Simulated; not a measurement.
# Br2N2Zr2, a composed functional: a self-consistent calculation at fixed positions

Program: an electronic-structure code (development build), plane waves with its own PAW datasets. The cell is a known structure type with other elements put in, then strained and with its atoms displaced. It was generated, and needn't be a real material.

## Input

Lengths are in Å, energies in eV and positions fractional. Keys for the starting density, mixing and convergence are left out.

```yaml
crystal:
  lattice:
    - [1.896183, 3.200604, 0.01746]
    - [-1.848483, 3.173064, -0.019263]
    - [0.078092, -2.127221, 9.392313]
  atoms:
    - { symbol: Br, position: [0.422687, 0.360497, 0.158926] }
    - { symbol: Br, position: [0.603003, 0.622098, 0.849187] }
    - { symbol: "N", position: [0.171136, 0.227797, 0.616754] }
    - { symbol: "N", position: [0.815545, 0.796598, 0.39115] }
    - { symbol: Zr, position: [0.124889, 0.142065, 0.346345] }
    - { symbol: Zr, position: [0.877418, 0.908934, 0.643348] }
kpoints:
  mp_grid: { grid: [6, 6, 2], shift: [0.5, 0.0, 0.5] }
magnetization:
  spin_polarized: false
scf:
  occupations: { method: fermi_dirac }
  lower_state_search: "off"
hamiltonian:
  pseudopotentials: { kind: paw }
  xc: { exchange: b88, correlation: pbe }
basis:
  ecutwfc: 420
```

## Result

- Free energy: -14764.8246 eV per cell, -2460.8041 eV per atom (its zero depends on the PAW datasets)
- Energy extrapolated to zero smearing: -14764.8246 eV per cell
- Valence electrons: 48
- k-points at the start of the run: 36
- Spin: not polarised

Electrons near each atom are the smooth valence density's integral over a sphere (radii in Å: Br 1.40, N 1.02, Zr 1.40). The spheres may overlap, only waves up to 11 Å⁻¹ are summed, and the values aren't ionic charges.

| Atom | Electrons |
|---|---|
| Br 1 | 6.20 |
| Br 2 | 6.15 |
| N 3 | 4.94 |
| N 4 | 4.93 |
| Zr 5 | 10.12 |
| Zr 6 | 10.17 |

Long-wave Fourier components of the smooth valence density, as its integral over the cell times exp(-iG·r), in electrons:

| h k l | d, Å | Re | Im |
|---|---|---|---|
| 0 0 1 | 9.390 | -13.1 | -0.38 |
| 0 0 2 | 4.695 | -7.19 | -0.15 |
| 1 0 0 | 3.234 | 6.88 | 0.53 |
| 0 1 0 | 3.180 | 6.43 | -1.83 |
| 1 1 -1 | 3.167 | 6.25 | -1.89 |
| 1 0 -1 | 3.154 | -5.23 | -0.52 |
| 0 1 -1 | 3.139 | -3.34 | 0.20 |
| 0 0 3 | 3.130 | 9.33 | 1.36 |
| 1 1 0 | 3.107 | -3.87 | 0.02 |
| 1 0 1 | 2.969 | -14.9 | 0.29 |
| 1 1 -2 | 2.904 | -12.6 | 2.44 |
| 0 1 1 | 2.900 | -13.1 | 0.94 |
| 0 1 -2 | 2.808 | 2.32 | 2.44 |
| 1 0 -2 | 2.794 | 0.96 | 1.15 |

This state isn't known to be the ground state.
